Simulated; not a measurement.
# F6SrMnCs2, r2SCAN +U: a self-consistent calculation at fixed positions

Program: an electronic-structure code (development build), plane waves with its own PAW datasets. The cell is a known structure type with other elements put in, then strained and with its atoms displaced. It was generated, and needn't be a real material.

## Input

Lengths are in Å, energies in eV and positions fractional. Keys for the starting density, mixing and convergence are left out.

```yaml
crystal:
  lattice:
    - [0.0774, 4.430954, 4.433111]
    - [4.388398, 0.084066, 4.426445]
    - [4.416269, 4.452159, 0.056195]
  atoms:
    - { symbol: F, position: [0.761518, 0.206302, 0.236679] }
    - { symbol: F, position: [0.21112, 0.81171, 0.22211] }
    - { symbol: F, position: [0.236848, 0.797897, 0.763897] }
    - { symbol: F, position: [0.783647, 0.214311, 0.7884] }
    - { symbol: F, position: [0.247261, 0.187775, 0.77896] }
    - { symbol: F, position: [0.823688, 0.76934, 0.211946] }
    - { symbol: Sr, position: [0.521392, 0.502572, 0.49367] }
    - { symbol: Mn, position: [0.015678, 0.974216, 0.992088] }
    - { symbol: Cs, position: [0.259692, 0.236568, 0.237775] }
    - { symbol: Cs, position: [0.73194, 0.748399, 0.762212] }
kpoints:
  mp_grid: { grid: [4, 4, 4], shift: [0.0, 0.5, 0.5] }
magnetization:
  spin_polarized: false
scf:
  occupations: { method: gaussian, width: 0.0351 }
  lower_state_search: "off"
hamiltonian:
  pseudopotentials: { kind: paw }
  xc: r2scan
  hubbard:
    projectors: all-electron-ortho-atomic
    sites: [{ species: Mn, l: d, u_eff: 5.62 }]
basis:
  ecutwfc: 500
```

## Result

- Free energy: -23697.4521 eV per cell, -2369.7452 eV per atom (its zero depends on the PAW datasets)
- Energy extrapolated to zero smearing: -23697.4439 eV per cell
- Valence electrons: 85
- k-points at the start of the run: 32
- Spin: not polarised

Electrons near each atom are the smooth valence density's integral over a sphere (radii in Å: F 0.96, Sr 1.40, Mn 1.40, Cs 1.40). The spheres may overlap, only waves up to 11 Å⁻¹ are summed, and the values aren't ionic charges.

| Atom | Electrons |
|---|---|
| F 1 | 6.75 |
| F 2 | 6.78 |
| F 3 | 6.83 |
| F 4 | 6.78 |
| F 5 | 6.76 |
| F 6 | 6.84 |
| Sr 7 | 8.02 |
| Mn 8 | 16.05 |
| Cs 9 | 6.71 |
| Cs 10 | 6.71 |

Eigenvalues of the Hubbard occupation matrices (for one spin):

- Mn 8 3d: 0.10 0.12 0.53 0.99 0.99

Long-wave Fourier components of the smooth valence density, as its integral over the cell times exp(-iG·r), in electrons:

| h k l | d, Å | Re | Im |
|---|---|---|---|
| 1 1 1 | 5.151 | 14.6 | 1.71 |
| 0 0 1 | 5.064 | 13.2 | 0.34 |
| 1 0 0 | 5.031 | 11.7 | -0.97 |
| 0 1 0 | 5.021 | 16.9 | 2.19 |
| 1 1 0 | 4.401 | 22.4 | -0.91 |
| 1 0 1 | 4.398 | 22.1 | -3.72 |
| 0 1 1 | 4.362 | 21.5 | 3.04 |
| 1 1 2 | 3.135 | 12.0 | 3.04 |
| 2 1 1 | 3.133 | 12.9 | 3.17 |
| 1 2 1 | 3.116 | 13.2 | 0.52 |
| 0 1 -1 | 3.089 | 12.8 | 0.49 |
| 1 0 -1 | 3.081 | 11.6 | 0.77 |
| 1 -1 0 | 3.061 | 11.4 | -8.47 |
| 2 1 2 | 2.681 | 6.53 | 1.29 |

A later search on this cell and these settings reached a state 1.1 meV per atom lower, so the state above isn't the ground state.
